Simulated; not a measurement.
# Si4La2Pt2Ce2, a composed functional +U: a self-consistent calculation at fixed positions

Program: an electronic-structure code (development build), plane waves with its own PAW datasets. The cell is a stack of two films. It was generated, and needn't be a real material.

## Input

Lengths are in Å, energies in eV and positions fractional. Keys for the starting density, mixing and convergence are left out.

```yaml
crystal:
  lattice:
    - [3.914727, 0.069339, 0.002199]
    - [2.035469, 4.605672, -0.014083]
    - [0.007151, -0.043823, 13.078296]
  atoms:
    - { symbol: Si, position: [0.517666, 0.150669, 0.06552] }
    - { symbol: Si, position: [0.509267, 0.130725, 0.327045] }
    - { symbol: Si, position: [0.869583, 0.440144, 0.066223] }
    - { symbol: Si, position: [0.84763, 0.433797, 0.336021] }
    - { symbol: La, position: [0.157731, 0.814532, 0.197863] }
    - { symbol: La, position: [0.179877, 0.805408, 0.462563] }
    - { symbol: Pt, position: [0.907787, 0.033875, 0.674705] }
    - { symbol: Pt, position: [0.132786, 0.687859, 0.875241] }
    - { symbol: Ce, position: [0.632681, 0.596055, 0.681034] }
    - { symbol: Ce, position: [0.377525, 0.125815, 0.884085] }
kpoints:
  mp_grid: { grid: [5, 4, 2], shift: [0.0, 0.5, 0.5] }
magnetization:
  spin_polarized: false
scf:
  occupations: { method: fermi_dirac }
hamiltonian:
  pseudopotentials: { kind: paw }
  xc: { exchange: r2scan, correlation: pbesol }
  hubbard:
    projectors: all-electron-ortho-atomic
    sites: [{ species: Ce, l: f, u_eff: 5.37 }]
basis:
  ecutwfc: 500
```

## Result

- Free energy: -53414.4236 eV per cell, -5341.4424 eV per atom (its zero depends on the PAW datasets)
- Energy extrapolated to zero smearing: -53414.2664 eV per cell
- Valence electrons: 98
- k-points at the start of the run: 20
- Spin: not polarised

Electrons near each atom are the smooth valence density's integral over a sphere (radii in Å: Si 1.40, La 1.40, Pt 1.40, Ce 1.40). The spheres may overlap, only waves up to 11 Å⁻¹ are summed, and the values aren't ionic charges.

| Atom | Electrons |
|---|---|
| Si 1 | 3.71 |
| Si 2 | 3.51 |
| Si 3 | 3.37 |
| Si 4 | 3.44 |
| La 5 | 8.31 |
| La 6 | 8.30 |
| Pt 7 | 17.20 |
| Pt 8 | 17.16 |
| Ce 9 | 9.49 |
| Ce 10 | 9.60 |

Eigenvalues of the Hubbard occupation matrices (for one spin):

- Ce 9 4f: 0.01 0.01 0.01 0.01 0.02 0.02 0.39
- Ce 10 4f: 0.01 0.01 0.01 0.02 0.03 0.03 0.30

Long-wave Fourier components of the smooth valence density, as its integral over the cell times exp(-iG·r), in electrons:

| h k l | d, Å | Re | Im |
|---|---|---|---|
| 0 0 1 | 13.078 | 4.61 | 24.0 |
| 0 0 2 | 6.539 | -12.6 | 4.64 |
| 0 1 0 | 4.569 | 11.5 | 16.3 |
| 0 0 3 | 4.359 | 2.43 | 7.17 |
| 0 1 -1 | 4.322 | -2.44 | -4.38 |
| 0 1 1 | 4.304 | -8.60 | 4.17 |
| 0 1 -2 | 3.757 | 2.34 | 6.58 |
| 0 1 2 | 3.733 | -10.3 | -8.70 |
| 1 1 0 | 3.643 | 19.6 | 11.2 |
| 1 0 0 | 3.553 | 14.5 | -8.11 |
| 1 1 -1 | 3.511 | -3.87 | 1.49 |
| 1 1 1 | 3.508 | -16.2 | 15.4 |
| 1 0 1 | 3.432 | -5.53 | -3.97 |
| 1 0 -1 | 3.425 | 2.10 | -17.3 |

This state isn't known to be the ground state.
